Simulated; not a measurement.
# Pb3C6Se6, r2SCAN: a self-consistent calculation at fixed positions

Program: an electronic-structure code (development build), plane waves with its own PAW datasets. The cell is a known structure type with other elements put in, then strained and with its atoms displaced. It was generated, and needn't be a real material.

## Input

Lengths are in Å, energies in eV and positions fractional. Keys for the starting density, mixing and convergence are left out.

```yaml
crystal:
  lattice:
    - [9.275056, 0.043183, 0.055636]
    - [-4.600125, 8.309144, -0.094059]
    - [0.024562, -0.033768, 4.180762]
  atoms:
    - { symbol: Pb, position: [0.499528, 0.500021, 0.500166] }
    - { symbol: Pb, position: [0.999169, 0.499506, 0.504212] }
    - { symbol: Pb, position: [0.497093, 0.99837, 0.5078] }
    - { symbol: C, position: [0.910566, 0.822827, 0.000112] }
    - { symbol: C, position: [0.084812, 0.910295, 0.003164] }
    - { symbol: C, position: [0.174346, 0.088815, 0.000211] }
    - { symbol: C, position: [0.087258, 0.176934, 0.995804] }
    - { symbol: C, position: [0.912018, 0.090973, 0.995618] }
    - { symbol: C, position: [0.824933, 0.916743, 0.005027] }
    - { symbol: Se, position: [0.795769, 0.595025, 0.99537] }
    - { symbol: Se, position: [0.206856, 0.795756, 0.003504] }
    - { symbol: Se, position: [0.407756, 0.203129, 0.992144] }
    - { symbol: Se, position: [0.206374, 0.412989, 0.009754] }
    - { symbol: Se, position: [0.797631, 0.205429, 0.998339] }
    - { symbol: Se, position: [0.592483, 0.793981, 0.999174] }
kpoints:
  mp_grid: { grid: [3, 2, 4], shift: [0.5, 0.5, 0.5] }
magnetization:
  spin_polarized: false
scf:
  occupations: { method: fermi_dirac, width: 0.0149 }
  lower_state_search: "off"
hamiltonian:
  pseudopotentials: { kind: paw }
  xc: r2scan
basis:
  ecutwfc: 500
```

## Result

- Free energy: -70140.2252 eV per cell, -4676.0150 eV per atom (its zero depends on the PAW datasets)
- Energy extrapolated to zero smearing: -70140.2252 eV per cell
- Valence electrons: 162
- k-points at the start of the run: 12
- Spin: not polarised

Electrons near each atom are the smooth valence density's integral over a sphere (radii in Å: Pb 1.40, C 1.06, Se 1.40). The spheres may overlap, only waves up to 11 Å⁻¹ are summed, and the values aren't ionic charges.

| Atom | Electrons |
|---|---|
| Pb 1 | 11.79 |
| Pb 2 | 11.79 |
| Pb 3 | 11.80 |
| C 4 | 4.43 |
| C 5 | 4.36 |
| C 6 | 4.38 |
| C 7 | 4.42 |
| C 8 | 4.47 |
| C 9 | 4.38 |
| Se 10 | 15.21 |
| Se 11 | 15.20 |
| Se 12 | 15.21 |
| Se 13 | 15.13 |
| Se 14 | 15.28 |
| Se 15 | 15.22 |

Long-wave Fourier components of the smooth valence density, as its integral over the cell times exp(-iG·r), in electrons:

| h k l | d, Å | Re | Im |
|---|---|---|---|
| 0 1 0 | 8.330 | -5.12 | 0.65 |
| 1 0 0 | 8.135 | -4.96 | -0.24 |
| 1 -1 0 | 8.071 | -4.73 | 0.46 |
| 1 1 0 | 4.784 | -19.2 | -0.32 |
| 1 -2 0 | 4.745 | -19.3 | -1.07 |
| 2 -1 0 | 4.637 | -19.2 | 1.21 |
| 0 0 1 | 4.180 | 66.0 | 0.88 |
| 0 2 0 | 4.165 | -1.86 | -0.64 |
| 2 0 0 | 4.068 | -2.15 | 1.46 |
| 2 -2 0 | 4.036 | -1.37 | -0.31 |
| 0 1 -1 | 3.760 | 13.5 | -0.25 |
| 1 -1 1 | 3.740 | 15.4 | 0.04 |
| 1 0 1 | 3.722 | 12.8 | -0.73 |
| 1 0 -1 | 3.714 | 15.0 | 1.00 |

This state isn't known to be the ground state.
